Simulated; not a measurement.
# CrRb2F6, r2SCAN: a self-consistent calculation at fixed positions

Program: an electronic-structure code (development build), plane waves with its own PAW datasets. The cell is strained, with displaced atoms. It was generated, and needn't be a real material.

## Input

Lengths are in Å, energies in eV and positions fractional. Keys for the starting density, mixing and convergence are left out.

```yaml
crystal:
  lattice:
    - [0.003983, 4.285054, 4.277729]
    - [4.299689, 0.010711, 4.271001]
    - [4.276919, 4.255556, 0.033481]
  atoms:
    - { symbol: Cr, position: [0.978069, 0.975273, 0.039584] }
    - { symbol: Rb, position: [0.263614, 0.239144, 0.23178] }
    - { symbol: Rb, position: [0.74938, 0.733808, 0.778005] }
    - { symbol: F, position: [0.798671, 0.223611, 0.220475] }
    - { symbol: F, position: [0.212698, 0.786999, 0.184181] }
    - { symbol: F, position: [0.236468, 0.797878, 0.764951] }
    - { symbol: F, position: [0.81348, 0.169696, 0.796762] }
    - { symbol: F, position: [0.211804, 0.194298, 0.795169] }
    - { symbol: F, position: [0.789094, 0.766574, 0.210499] }
kpoints:
  mp_grid: { grid: [4, 4, 4], shift: [0.0, 0.5, 0.5] }
magnetization:
  spin_polarized: false
scf:
  occupations: { method: gaussian, width: 0.2358 }
  lower_state_search: "off"
hamiltonian:
  pseudopotentials: { kind: paw }
  xc: r2scan
basis:
  ecutwfc: 500
```

## Result

- Free energy: -14804.3213 eV per cell, -1644.9246 eV per atom (its zero depends on the PAW datasets)
- Energy extrapolated to zero smearing: -14804.1579 eV per cell
- Valence electrons: 74
- k-points at the start of the run: 32
- Spin: not polarised

Electrons near each atom are the smooth valence density's integral over a sphere (radii in Å: Cr 1.40, Rb 1.40, F 0.96). The spheres may overlap, only waves up to 11 Å⁻¹ are summed, and the values aren't ionic charges.

| Atom | Electrons |
|---|---|
| Cr 1 | 16.06 |
| Rb 2 | 7.45 |
| Rb 3 | 7.46 |
| F 4 | 6.73 |
| F 5 | 6.83 |
| F 6 | 6.71 |
| F 7 | 6.77 |
| F 8 | 6.73 |
| F 9 | 6.79 |

Long-wave Fourier components of the smooth valence density, as the integral over the cell of the density times exp(-iG·r), in electrons:

| h k l | d, Å | Re | Im |
|---|---|---|---|
| 1 1 1 | 4.949 | 19.0 | 0.89 |
| 1 0 0 | 4.942 | 20.4 | 0.86 |
| 0 1 0 | 4.932 | 21.6 | 2.43 |
| 0 0 1 | 4.897 | 22.6 | -2.35 |
| 0 1 1 | 4.286 | 12.2 | 2.38 |
| 1 0 1 | 4.265 | 14.6 | -1.21 |
| 1 1 0 | 4.257 | 12.5 | -0.31 |
| 1 2 1 | 3.030 | 8.25 | 5.13 |
| 1 -1 0 | 3.030 | 10.1 | -0.32 |
| 2 1 1 | 3.027 | 9.33 | -2.52 |
| 1 1 2 | 3.017 | 9.10 | -1.66 |
| 1 0 -1 | 3.011 | 7.65 | 3.28 |
| 0 1 -1 | 2.999 | 9.70 | 1.29 |
| 0 2 1 | 2.587 | 7.12 | 2.52 |

This state isn't known to be the ground state. Spin polarisation was switched off, and a magnetic state may lie much lower.
